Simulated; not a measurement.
# In2S3, RPBE: a self-consistent calculation at fixed positions

Program: an electronic-structure code (development build), plane waves with its own PAW datasets. The cell is a known structure type with other elements put in, then strained and with its atoms displaced. It was generated, and needn't be a real material.

## Input

Lengths are in Å, energies in eV and positions fractional. Keys for the starting density, mixing and convergence are left out.

```yaml
crystal:
  lattice:
    - [1.963266, 3.399816, -0.00689]
    - [-1.964669, 3.400626, -0.004451]
    - [-1.969977, 1.118305, 9.283304]
  atoms:
    - { symbol: In, position: [0.72531, 0.570931, 0.148855] }
    - { symbol: S, position: [0.837665, 0.324305, 0.447554] }
    - { symbol: S, position: [0.549323, 0.929422, 0.590555] }
    - { symbol: In, position: [0.240731, 0.533335, 0.736272] }
    - { symbol: S, position: [0.997377, 0.027456, 0.985964] }
kpoints:
  mp_grid: { grid: [5, 5, 2], shift: [0.0, 0.5, 0.0] }
magnetization:
  spin_polarized: false
scf:
  occupations: { method: gaussian, width: 0.1313 }
  lower_state_search: "off"
hamiltonian:
  pseudopotentials: { kind: paw }
  xc: rpbe
basis:
  ecutwfc: 420
```

## Result

- Free energy: -13928.6676 eV per cell, -2785.7335 eV per atom (its zero depends on the PAW datasets)
- Energy extrapolated to zero smearing: -13928.6512 eV per cell
- Valence electrons: 44
- k-points at the start of the run: 26
- Spin: not polarised

Electrons near each atom are the smooth valence density's integral over a sphere (radii in Å: In 1.40, S 1.32). The spheres may overlap, only waves up to 11 Å⁻¹ are summed, and the values aren't ionic charges.

| Atom | Electrons |
|---|---|
| In 1 | 11.28 |
| S 2 | 5.07 |
| S 3 | 5.25 |
| In 4 | 11.35 |
| S 5 | 5.21 |

Long-wave Fourier components of the smooth valence density, as the integral over the cell of the density times exp(-iG·r), in electrons:

| h k l | d, Å | Re | Im |
|---|---|---|---|
| 0 0 1 | 9.284 | 1.73 | 3.98 |
| 0 0 2 | 4.642 | -3.40 | -11.6 |
| 0 1 1 | 3.377 | -2.06 | 3.08 |
| 1 1 0 | 3.377 | 0.56 | -3.31 |
| 1 0 0 | 3.374 | 1.02 | 3.57 |
| 1 0 -1 | 3.306 | -11.7 | 2.72 |
| 0 1 0 | 3.305 | -10.9 | 3.38 |
| 1 1 1 | 3.301 | -12.3 | -1.88 |
| 0 0 3 | 3.095 | -3.51 | -9.05 |
| 1 1 -1 | 3.059 | 16.1 | -4.16 |
| 0 1 2 | 3.056 | 18.1 | 1.02 |
| 1 0 1 | 3.052 | 16.7 | 2.10 |
| 1 0 -2 | 2.906 | -2.64 | 2.66 |
| 0 1 -1 | 2.904 | -1.44 | 2.50 |

This state isn't known to be the ground state.
